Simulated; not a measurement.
# Ce2S2F2, BLYP +U with spin-orbit coupling: a self-consistent calculation at fixed positions

Program: an electronic-structure code (development build), plane waves with its own PAW datasets. The cell is a known structure type with other elements put in, at an estimated volume. It was generated, and needn't be a real material.

## Input

Lengths are in Å, energies in eV and positions fractional. Keys for the starting density, mixing and convergence are left out.

```yaml
crystal:
  lattice:
    - [4.034156, 0.0, 0.0]
    - [0.0, 4.034156, 0.0]
    - [0.0, 0.0, 6.987396]
  atoms:
    - { symbol: Ce, position: [0.25, 0.25, 0.23005], spin: 1, spin_axis: [0.88604, 0.44336, 0.13552] }
    - { symbol: Ce, position: [0.75, 0.75, 0.76995], spin: 1, spin_axis: [0.88604, 0.44336, 0.13552] }
    - { symbol: S, position: [0.25, 0.25, 0.6504] }
    - { symbol: S, position: [0.75, 0.75, 0.3496] }
    - { symbol: F, position: [0.75, 0.25, 0.0] }
    - { symbol: F, position: [0.25, 0.75, 0.0] }
kpoints:
  mp_grid: { grid: [5, 5, 3], shift: [0.5, 0.5, 0.5] }
magnetization:
  noncollinear: true
  spin_orbit: true
scf:
  occupations: { method: fermi_dirac, width: 0.1266 }
hamiltonian:
  pseudopotentials: { kind: paw_fr }
  xc: blyp
  hubbard:
    projectors: all-electron-ortho-atomic
    sites: [{ species: Ce, l: f, u_eff: 4.35 }]
basis:
  ecutwfc: 420
```

## Result

- Free energy: -16648.2238 eV per cell, -2774.7040 eV per atom (its zero depends on the PAW datasets)
- Energy extrapolated to zero smearing: -16648.2237 eV per cell
- Valence electrons: 50
- k-points at the start of the run: 38
- Spin: spinor wavefunctions
- Total spin moment of the cell: about (-0.1, 1.6, 1.0) μB

Electrons near each atom are the smooth valence density's integral over a sphere (radii in Å: Ce 1.40, S 1.32, F 0.96). The spheres may overlap, only waves up to 11 Å⁻¹ are summed, and the values aren't ionic charges. The spin moments are the program's own, under a smooth weight round each atom that overlaps its neighbours', so an atom can show some of a neighbour's spin and they needn't add up to the total.

| Atom | Electrons | Spin moment (x, y, z), μB |
|---|---|---|
| Ce 1 | 9.19 | -0.06, 0.72, 0.46 |
| Ce 2 | 9.19 | -0.06, 0.72, 0.46 |
| S 3 | 5.45 | 0.00, -0.01, -0.01 |
| S 4 | 5.45 | 0.00, -0.01, -0.01 |
| F 5 | 6.73 | 0.00, 0.01, 0.01 |
| F 6 | 6.73 | 0.00, 0.01, 0.01 |

Eigenvalues of the Hubbard occupation matrices (spin and orbital together):

- Ce 1 4f: 0.00 0.00 0.01 0.01 0.01 0.01 0.01 0.01 0.01 0.01 0.01 0.01 0.01 1.00
- Ce 2 4f: 0.00 0.00 0.01 0.01 0.01 0.01 0.01 0.01 0.01 0.01 0.01 0.01 0.01 1.00

Long-wave Fourier components of the smooth valence density, as its integral over the cell times exp(-iG·r), in electrons:

| h k l | d, Å | Re | Im |
|---|---|---|---|
| 0 0 1 | 6.987 | 9.63 | 0.00 |
| 0 0 2 | 3.494 | -1.50 | 0.00 |
| 0 1 1 | 3.494 | -5.77 | 0.00 |
| 0 1 -1 | 3.494 | 5.77 | 0.00 |
| 1 0 1 | 3.494 | -5.77 | 0.00 |
| 1 0 -1 | 3.494 | 5.77 | 0.00 |
| 1 1 0 | 2.853 | -2.70 | 0.00 |
| 1 -1 0 | 2.853 | 2.73 | 0.00 |
| 0 1 2 | 2.641 | -5.79 | 0.00 |
| 0 1 -2 | 2.641 | 5.79 | 0.00 |
| 1 0 2 | 2.641 | -5.79 | 0.00 |
| 1 0 -2 | 2.641 | 5.79 | 0.00 |
| 1 1 1 | 2.641 | 11.8 | 0.00 |
| 1 1 -1 | 2.641 | 11.8 | 0.00 |

This state isn't known to be the ground state. An open f shell has many self-consistent states, and a run often ends in a higher one.
